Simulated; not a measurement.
# BiC2H9O3, r2SCAN: a self-consistent calculation at fixed positions

Program: an electronic-structure code (development build), plane waves with its own PAW datasets. The system is an isolated atom, molecule or cluster in a periodic box.

## Input

Lengths are in Å, energies in eV and positions fractional. Keys for the starting density, mixing and convergence are left out.

```yaml
crystal:
  lattice:
    - [13.35251, 0.0, 0.0]
    - [0.0, 13.35251, 0.0]
    - [0.0, 0.0, 13.35251]
  atoms:
    - { symbol: Bi, position: [0.5, 0.5, 0.5] }
    - { symbol: C, position: [0.665413279, 0.5, 0.5] }
    - { symbol: H, position: [0.692352035, 0.5, 0.577059612] }
    - { symbol: H, position: [0.692352035, 0.433264418, 0.461470194] }
    - { symbol: H, position: [0.692352035, 0.566735582, 0.461470194] }
    - { symbol: C, position: [0.417293361, 0.643252102, 0.5] }
    - { symbol: H, position: [0.403823983, 0.666581749, 0.577059612] }
    - { symbol: H, position: [0.461618692, 0.69994954, 0.461470194] }
    - { symbol: H, position: [0.346029273, 0.633213958, 0.461470194] }
    - { symbol: O, position: [0.426104791, 0.372009743, 0.5] }
    - { symbol: H, position: [0.410751872, 0.345417707, 0.565905214] }
    - { symbol: O, position: [0.5, 0.5, 0.647790419] }
    - { symbol: H, position: [0.5, 0.565905214, 0.678496257] }
    - { symbol: O, position: [0.5, 0.5, 0.352209581] }
    - { symbol: H, position: [0.5, 0.565905214, 0.321503743] }
kpoints:
  mp_grid: { grid: [1, 1, 1], shift: [0.0, 0.0, 0.0] }
magnetization:
  spin_polarized: false
scf:
  occupations: { method: fermi_dirac }
  lower_state_search: "off"
hamiltonian:
  pseudopotentials: { kind: paw }
  xc: r2scan
basis:
  ecutwfc: 500
```

## Result

- Free energy: -14760.2526 eV per cell, -984.0168 eV per atom (its zero depends on the PAW datasets)
- Energy extrapolated to zero smearing: -14760.2526 eV per cell
- Valence electrons: 50
- k-points at the start of the run: 1
- Spin: not polarised

Electrons near each atom are the smooth valence density's integral over a sphere (radii in Å: Bi 1.40, C 1.06, H 0.66, O 0.95). The spheres may overlap, only waves up to 11 Å⁻¹ are summed, and the values aren't ionic charges.

| Atom | Electrons |
|---|---|
| Bi 1 | 13.42 |
| C 2 | 4.42 |
| H 3 | 0.87 |
| H 4 | 0.87 |
| H 5 | 0.87 |
| C 6 | 4.43 |
| H 7 | 0.87 |
| H 8 | 0.87 |
| H 9 | 0.87 |
| O 10 | 5.88 |
| H 11 | 1.03 |
| O 12 | 5.91 |
| H 13 | 1.04 |
| O 14 | 5.90 |
| H 15 | 1.04 |

Long-wave Fourier components of the smooth valence density, as its integral over the cell times exp(-iG·r), in electrons:

| h k l | d, Å | Re | Im |
|---|---|---|---|
| 0 0 1 | 13.352 | -42.4 | 0.26 |
| 0 1 0 | 13.352 | -43.3 | 0.98 |
| 1 0 0 | 13.352 | -43.0 | -0.66 |
| 0 1 1 | 9.442 | 36.3 | -0.77 |
| 0 1 -1 | 9.442 | 35.9 | -0.37 |
| 1 0 1 | 9.442 | 36.0 | 0.44 |
| 1 0 -1 | 9.442 | 35.7 | 0.94 |
| 1 1 0 | 9.442 | 37.8 | -2.25 |
| 1 -1 0 | 9.442 | 36.9 | -0.99 |
| 1 1 1 | 7.709 | -31.2 | 1.86 |
| 1 1 -1 | 7.709 | -30.7 | 1.65 |
| 1 -1 1 | 7.709 | -30.1 | 1.50 |
| 1 -1 -1 | 7.709 | -30.3 | 0.98 |
| 0 0 2 | 6.676 | 26.1 | -0.32 |

This state isn't known to be the ground state.
